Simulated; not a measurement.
# Pd4S8Se, a composed functional: a self-consistent calculation at fixed positions

Program: an electronic-structure code (development build), plane waves with its own PAW datasets. The cell is a crystal's, with a point defect. It was generated, and needn't be a real material.

## Input

Lengths are in Å, energies in eV and positions fractional. Keys for the starting density, mixing and convergence are left out.

```yaml
crystal:
  lattice:
    - [5.414944, 0.020719, 0.20438]
    - [0.021009, 5.789314, 0.048742]
    - [0.274055, 0.064457, 7.207021]
  atoms:
    - { symbol: Pd, position: [0.01439, 0.018771, 0.003457] }
    - { symbol: Pd, position: [0.501275, 0.011538, 0.489181] }
    - { symbol: Pd, position: [0.511392, 0.526497, 0.996824] }
    - { symbol: Pd, position: [0.013911, 0.49312, 0.492284] }
    - { symbol: S, position: [0.393425, 0.410301, 0.41137] }
    - { symbol: S, position: [0.135485, 0.631342, 0.907649] }
    - { symbol: S, position: [0.889255, 0.094076, 0.583953] }
    - { symbol: S, position: [0.612616, 0.856336, 0.098667] }
    - { symbol: S, position: [0.594243, 0.618984, 0.61812] }
    - { symbol: S, position: [0.884388, 0.380849, 0.084505] }
    - { symbol: S, position: [0.103816, 0.907158, 0.406317] }
    - { symbol: S, position: [0.392917, 0.124077, 0.905191] }
    - { symbol: Se, position: [0.855012, 0.359107, 0.789715] }
kpoints:
  mp_grid: { grid: [4, 3, 3], shift: [0.5, 0.0, 0.0] }
magnetization:
  spin_polarized: false
scf:
  occupations: { method: fermi_dirac }
  lower_state_search: "off"
hamiltonian:
  pseudopotentials: { kind: paw }
  xc: { exchange: r2scan, correlation: pbe }
basis:
  ecutwfc: 500
```

## Result

- Free energy: -40661.1421 eV per cell, -3127.7802 eV per atom (its zero depends on the PAW datasets)
- Energy extrapolated to zero smearing: -40661.0251 eV per cell
- Valence electrons: 136
- k-points at the start of the run: 18
- Spin: not polarised

Electrons near each atom are the smooth valence density's integral over a sphere (radii in Å: Pd 1.40, S 1.32, Se 1.40). The spheres may overlap, only waves up to 11 Å⁻¹ are summed, and the values aren't ionic charges.

| Atom | Electrons |
|---|---|
| Pd 1 | 17.61 |
| Pd 2 | 17.38 |
| Pd 3 | 17.79 |
| Pd 4 | 17.62 |
| S 5 | 5.49 |
| S 6 | 5.50 |
| S 7 | 5.90 |
| S 8 | 5.44 |
| S 9 | 5.38 |
| S 10 | 5.69 |
| S 11 | 5.57 |
| S 12 | 5.38 |
| Se 13 | 15.83 |

Long-wave Fourier components of the smooth valence density, as its integral over the cell times exp(-iG·r), in electrons:

| h k l | d, Å | Re | Im |
|---|---|---|---|
| 0 0 1 | 7.191 | 3.93 | 12.9 |
| 0 1 0 | 5.789 | -8.70 | -10.7 |
| 1 0 0 | 5.403 | 7.45 | 8.94 |
| 0 1 1 | 4.547 | 6.55 | -9.03 |
| 1 0 1 | 4.486 | -8.15 | 10.1 |
| 0 1 -1 | 4.472 | -12.4 | 9.29 |
| 1 0 -1 | 4.171 | 10.9 | -3.03 |
| 1 1 0 | 3.963 | 4.25 | -16.8 |
| 1 -1 0 | 3.937 | -10.5 | 3.48 |
| 0 0 2 | 3.595 | 51.4 | 8.65 |
| 1 1 1 | 3.573 | 50.8 | -6.83 |
| 1 -1 1 | 3.518 | 37.0 | -10.1 |
| 1 -1 -1 | 3.392 | 35.4 | 9.91 |
| 1 1 -1 | 3.376 | 28.6 | -14.7 |

This state isn't known to be the ground state.
